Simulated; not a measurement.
# Co2O2, PBE: a self-consistent calculation at fixed positions

Program: an electronic-structure code (development build), plane waves with its own PAW datasets. The cell is a known structure type with other elements put in, at an estimated volume. It was generated, and needn't be a real material.

## Input

Lengths are in Å, energies in eV and positions fractional. Keys for the starting density, mixing and convergence are left out.

```yaml
crystal:
  lattice:
    - [4.36968806, 2.18484403, 2.18484403]
    - [2.18484403, 4.36968806, 2.18484403]
    - [2.18484403, 2.18484403, 4.36968806]
  atoms:
    - { symbol: Co, position: [0.0, 0.0, 0.0], spin: 3.0 }
    - { symbol: Co, position: [0.5, 0.5, 0.5], spin: -3.0 }
    - { symbol: O, position: [0.25, 0.25, 0.25] }
    - { symbol: O, position: [0.75, 0.75, 0.75] }
kpoints:
  mp_grid: { grid: [7, 7, 7], shift: [0.5, 0.5, 0.5] }
magnetization:
  spin_polarized: true
scf:
  occupations: { method: fermi_dirac }
hamiltonian:
  pseudopotentials: { kind: paw }
  xc: pbe
basis:
  ecutwfc: 420
```

## Result

- Free energy: -11384.4038 eV per cell, -2846.1010 eV per atom (its zero depends on the PAW datasets)
- Energy extrapolated to zero smearing: -11384.2982 eV per cell
- Valence electrons: 46
- k-points at the start of the run: 44
- Spin: collinear
- Total spin moment of the cell: about 0.0 μB

Electrons near each atom are the smooth valence density's integral over a sphere (radii in Å: Co 1.39, O 0.95). The spheres may overlap, only waves up to 11 Å⁻¹ are summed, and the values aren't ionic charges. The spin moments are the program's own, from other spheres that don't overlap.

| Atom | Electrons | Spin moment, μB |
|---|---|---|
| Co 1 | 16.25 | 2.42 |
| Co 2 | 16.25 | -2.42 |
| O 3 | 5.68 | 0.00 |
| O 4 | 5.68 | 0.00 |

Long-wave Fourier components of the smooth valence density, as its integral over the cell times exp(-iG·r), in electrons:

| h k l | d, Å | Re | Im |
|---|---|---|---|
| 2 2 2 | 2.523 | 14.9 | 0.00 |
| 0 1 1 | 2.523 | 14.9 | 0.00 |
| 1 1 0 | 2.523 | 14.9 | 0.00 |
| 1 0 1 | 2.523 | 14.9 | 0.00 |
| 2 1 1 | 2.185 | 27.2 | 0.00 |
| 1 1 2 | 2.185 | 27.2 | 0.00 |
| 1 2 1 | 2.185 | 27.2 | 0.00 |
| 1 0 -1 | 1.545 | 18.6 | 0.00 |
| 2 3 3 | 1.545 | 18.7 | 0.00 |
| 3 2 3 | 1.545 | 18.7 | 0.00 |
| 3 3 2 | 1.545 | 18.7 | 0.00 |
| 0 1 -1 | 1.545 | 18.6 | 0.00 |
| 1 -1 0 | 1.545 | 18.6 | 0.00 |
| 4 3 3 | 1.317 | 9.40 | 0.00 |

This state isn't known to be the ground state.
